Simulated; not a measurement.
# Rb4Sb4Au2, PBE: a self-consistent calculation at fixed positions

Program: an electronic-structure code (development build), plane waves with its own PAW datasets. The cell is a known structure type with other elements put in, at an estimated volume. It was generated, and needn't be a real material.

## Input

Lengths are in Å, energies in eV and positions fractional. Keys for the starting density, mixing and convergence are left out.

```yaml
crystal:
  lattice:
    - [0.0, 0.0, 7.182843]
    - [7.293067, -3.711244, 3.591422]
    - [7.293067, 3.711244, -3.591422]
  atoms:
    - { symbol: Rb, position: [0.29777, 0.06494, 0.66048] }
    - { symbol: Rb, position: [0.70223, 0.93506, 0.33952] }
    - { symbol: Rb, position: [0.20223, 0.66048, 0.06494] }
    - { symbol: Rb, position: [0.79777, 0.33952, 0.93506] }
    - { symbol: Sb, position: [0.29336, 0.81765, 0.40437] }
    - { symbol: Sb, position: [0.70664, 0.18235, 0.59563] }
    - { symbol: Sb, position: [0.20664, 0.40437, 0.81765] }
    - { symbol: Sb, position: [0.79336, 0.59563, 0.18235] }
    - { symbol: Au, position: [0.25, 0.5, 0.5] }
    - { symbol: Au, position: [0.75, 0.5, 0.5] }
kpoints:
  mp_grid: { grid: [4, 3, 3], shift: [0.5, 0.0, 0.0] }
magnetization:
  spin_polarized: false
scf:
  occupations: { method: fermi_dirac }
  lower_state_search: "off"
hamiltonian:
  pseudopotentials: { kind: paw }
  xc: pbe
basis:
  ecutwfc: 420
```

## Result

- Free energy: -65307.2664 eV per cell, -6530.7266 eV per atom (its zero depends on the PAW datasets)
- Energy extrapolated to zero smearing: -65307.0787 eV per cell
- Valence electrons: 134
- k-points at the start of the run: 12
- Spin: not polarised

Electrons near each atom are the smooth valence density's integral over a sphere (radii in Å: Rb 1.40, Sb 1.40, Au 1.40). The spheres may overlap, only waves up to 11 Å⁻¹ are summed, and the values aren't ionic charges.

| Atom | Electrons |
|---|---|
| Rb 1 | 7.48 |
| Rb 2 | 7.48 |
| Rb 3 | 7.48 |
| Rb 4 | 7.48 |
| Sb 5 | 13.02 |
| Sb 6 | 13.02 |
| Sb 7 | 13.02 |
| Sb 8 | 13.02 |
| Au 9 | 17.76 |
| Au 10 | 17.76 |

Long-wave Fourier components of the smooth valence density, as its integral over the cell times exp(-iG·r), in electrons:

| h k l | d, Å | Re | Im |
|---|---|---|---|
| 0 1 1 | 7.293 | 39.7 | 0.00 |
| 0 0 1 | 6.615 | -39.5 | 0.00 |
| 0 1 0 | 6.615 | -39.5 | 0.00 |
| 1 2 0 | 4.213 | 20.4 | 0.00 |
| 1 0 -2 | 4.213 | -20.4 | 0.00 |
| 1 1 1 | 4.213 | -20.4 | 0.00 |
| 1 -1 -1 | 4.213 | 20.4 | 0.00 |
| 0 1 2 | 4.067 | -28.4 | 0.00 |
| 0 2 1 | 4.067 | -28.4 | 0.00 |
| 0 1 -1 | 3.711 | -25.4 | 0.00 |
| 0 2 2 | 3.647 | -31.0 | 0.00 |
| 2 1 -1 | 3.591 | 34.2 | 0.00 |
| 0 0 2 | 3.308 | 21.8 | 0.00 |
| 0 2 0 | 3.308 | 21.8 | 0.00 |

This state isn't known to be the ground state.
